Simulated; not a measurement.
# Hg2Se8PdRb2, a composed functional: a self-consistent calculation at fixed positions

Program: an electronic-structure code (development build), plane waves with its own PAW datasets. The cell is a slab in vacuum. It was generated, and needn't be a real material.

## Input

Lengths are in Å, energies in eV and positions fractional. Keys for the starting density, mixing and convergence are left out.

```yaml
crystal:
  lattice:
    - [9.504987, 0.0, 0.0]
    - [1.786428, -6.450808, 0.0]
    - [0.0, 0.0, 21.51025977]
  atoms:
    - { symbol: Hg, position: [0.738661, 0.480326, 0.60483973] }
    - { symbol: Hg, position: [0.480015, 0.112333, 0.53962694] }
    - { symbol: Se, position: [0.774884, 0.191163, 0.54869266] }
    - { symbol: Se, position: [0.413221, 0.442499, 0.58933735] }
    - { symbol: Se, position: [0.948163, 0.63343, 0.54348262] }
    - { symbol: Se, position: [0.188366, 0.264613, 0.48333919] }
    - { symbol: Se, position: [0.254397, 0.970975, 0.60058499] }
    - { symbol: Se, position: [0.872525, 0.979687, 0.4064438] }
    - { symbol: Pd, position: [0.09625, 0.325506, 0.57210019] }
    - { symbol: Rb, position: [0.860694, 0.424739, 0.40991908] }
    - { symbol: Rb, position: [0.21154, 0.793384, 0.4698034] }
    - { symbol: Se, position: [0.512792, 0.406149, 0.39516027] }
    - { symbol: Se, position: [0.535134, 0.797751, 0.47789588] }
kpoints:
  mp_grid: { grid: [2, 3, 1], shift: [0.0, 0.5, 0.0] }
magnetization:
  spin_polarized: false
scf:
  occupations: { method: methfessel_paxton, width: 0.0168 }
  lower_state_search: "off"
hamiltonian:
  pseudopotentials: { kind: paw }
  xc: { exchange: slater, correlation: pbe }
efield:
  axis: 3
  dipole_correction: true
basis:
  ecutwfc: 420
```

## Result

- Free energy: -82657.2275 eV per cell, -6358.2483 eV per atom (its zero depends on the PAW datasets)
- Energy extrapolated to zero smearing: -82657.2280 eV per cell
- Valence electrons: 204
- k-points at the start of the run: 4
- Spin: not polarised

Electrons near each atom are the smooth valence density's integral over a sphere (radii in Å: Hg 1.40, Se 1.40, Pd 1.40, Rb 1.40). The spheres may overlap, only waves up to 11 Å⁻¹ are summed, and the values aren't ionic charges.

| Atom | Electrons |
|---|---|
| Hg 1 | 18.64 |
| Hg 2 | 18.69 |
| Se 3 | 14.95 |
| Se 4 | 14.78 |
| Se 5 | 14.95 |
| Se 6 | 15.20 |
| Se 7 | 14.75 |
| Se 8 | 14.63 |
| Pd 9 | 17.63 |
| Rb 10 | 7.48 |
| Rb 11 | 7.50 |
| Se 12 | 14.55 |
| Se 13 | 14.76 |

Long-wave Fourier components of the smooth valence density, as its integral over the cell times exp(-iG·r), in electrons:

| h k l | d, Å | Re | Im |
|---|---|---|---|
| 0 0 1 | 21.510 | -181 | 22.9 |
| 0 0 2 | 10.755 | 121 | -39.5 |
| 1 0 0 | 9.160 | -9.41 | 3.28 |
| 1 0 1 | 8.428 | 16.1 | -0.86 |
| 1 0 -1 | 8.428 | -0.65 | -0.86 |
| 0 0 3 | 7.170 | -46.9 | 46.0 |
| 1 0 2 | 6.974 | -16.6 | -5.35 |
| 1 0 -2 | 6.974 | 8.89 | -4.89 |
| 0 1 0 | 6.451 | -14.3 | -36.5 |
| 0 1 1 | 6.179 | 18.6 | 23.3 |
| 0 1 -1 | 6.179 | 0.99 | 40.1 |
| 1 1 0 | 6.095 | -6.70 | -13.0 |
| 1 1 1 | 5.864 | 26.9 | -0.79 |
| 1 1 -1 | 5.864 | -4.32 | 21.8 |

This state isn't known to be the ground state.
